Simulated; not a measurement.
# Au2Ag2Te8, a composed functional: a self-consistent calculation at fixed positions

Program: an electronic-structure code (development build), plane waves with its own PAW datasets. The cell is strained, with displaced atoms. It was generated, and needn't be a real material.

## Input

Lengths are in Å, energies in eV and positions fractional. Keys for the starting density, mixing and convergence are left out.

```yaml
crystal:
  lattice:
    - [-2.989813, 0.065049, 8.144047]
    - [-0.047376, 4.488415, 0.017505]
    - [-8.728913, 0.094689, -0.012035]
  atoms:
    - { symbol: Au, position: [0.9839, 0.988718, 0.011446] }
    - { symbol: Au, position: [0.514527, 0.034555, 0.472398] }
    - { symbol: Ag, position: [0.24811, 0.537789, 0.238782] }
    - { symbol: Ag, position: [0.760182, 0.479254, 0.746385] }
    - { symbol: Te, position: [0.997309, 0.030872, 0.681266] }
    - { symbol: Te, position: [0.48332, 0.024538, 0.78319] }
    - { symbol: Te, position: [0.999994, 0.949683, 0.281819] }
    - { symbol: Te, position: [0.524182, 0.933217, 0.2199] }
    - { symbol: Te, position: [0.220431, 0.387166, 0.95797] }
    - { symbol: Te, position: [0.246337, 0.367835, 0.54209] }
    - { symbol: Te, position: [0.7622, 0.57946, 0.033298] }
    - { symbol: Te, position: [0.735143, 0.613059, 0.446628] }
kpoints:
  mp_grid: { grid: [3, 4, 3], shift: [0.5, 0.0, 0.5] }
magnetization:
  spin_polarized: false
scf:
  occupations: { method: gaussian, width: 0.0127 }
  lower_state_search: "off"
hamiltonian:
  pseudopotentials: { kind: paw }
  xc: { exchange: rpw86, correlation: pbe }
basis:
  ecutwfc: 420
```

## Result

- Free energy: -97979.5103 eV per cell, -8164.9592 eV per atom (its zero depends on the PAW datasets)
- Energy extrapolated to zero smearing: -97979.5103 eV per cell
- Valence electrons: 204
- k-points at the start of the run: 19
- Spin: not polarised

Electrons near each atom are the smooth valence density's integral over a sphere (radii in Å: Au 1.40, Ag 1.40, Te 1.40). The spheres may overlap, only waves up to 11 Å⁻¹ are summed, and the values aren't ionic charges.

| Atom | Electrons |
|---|---|
| Au 1 | 18.08 |
| Au 2 | 18.30 |
| Ag 3 | 18.14 |
| Ag 4 | 18.15 |
| Te 5 | 14.17 |
| Te 6 | 14.12 |
| Te 7 | 14.27 |
| Te 8 | 14.47 |
| Te 9 | 14.14 |
| Te 10 | 14.22 |
| Te 11 | 14.23 |
| Te 12 | 14.18 |

Long-wave Fourier components of the smooth valence density, as its integral over the cell times exp(-iG·r), in electrons:

| h k l | d, Å | Re | Im |
|---|---|---|---|
| 0 0 1 | 8.197 | -1.65 | -5.58 |
| 1 0 0 | 8.148 | 4.36 | 4.41 |
| 1 0 1 | 7.130 | 8.00 | 1.85 |
| 1 0 -1 | 4.986 | 37.4 | -2.99 |
| 0 1 0 | 4.487 | 8.35 | 0.83 |
| 1 0 2 | 4.302 | 1.75 | -10.4 |
| 2 0 1 | 4.280 | -11.0 | 1.63 |
| 0 0 2 | 4.099 | -2.15 | -1.38 |
| 2 0 0 | 4.074 | -1.38 | -3.95 |
| 0 1 1 | 3.965 | 19.1 | 1.56 |
| 1 1 0 | 3.944 | -25.7 | 1.26 |
| 1 -1 0 | 3.918 | 21.5 | 0.02 |
| 0 1 -1 | 3.908 | -29.4 | 6.98 |
| 1 1 1 | 3.836 | 38.4 | -4.46 |

This state isn't known to be the ground state.
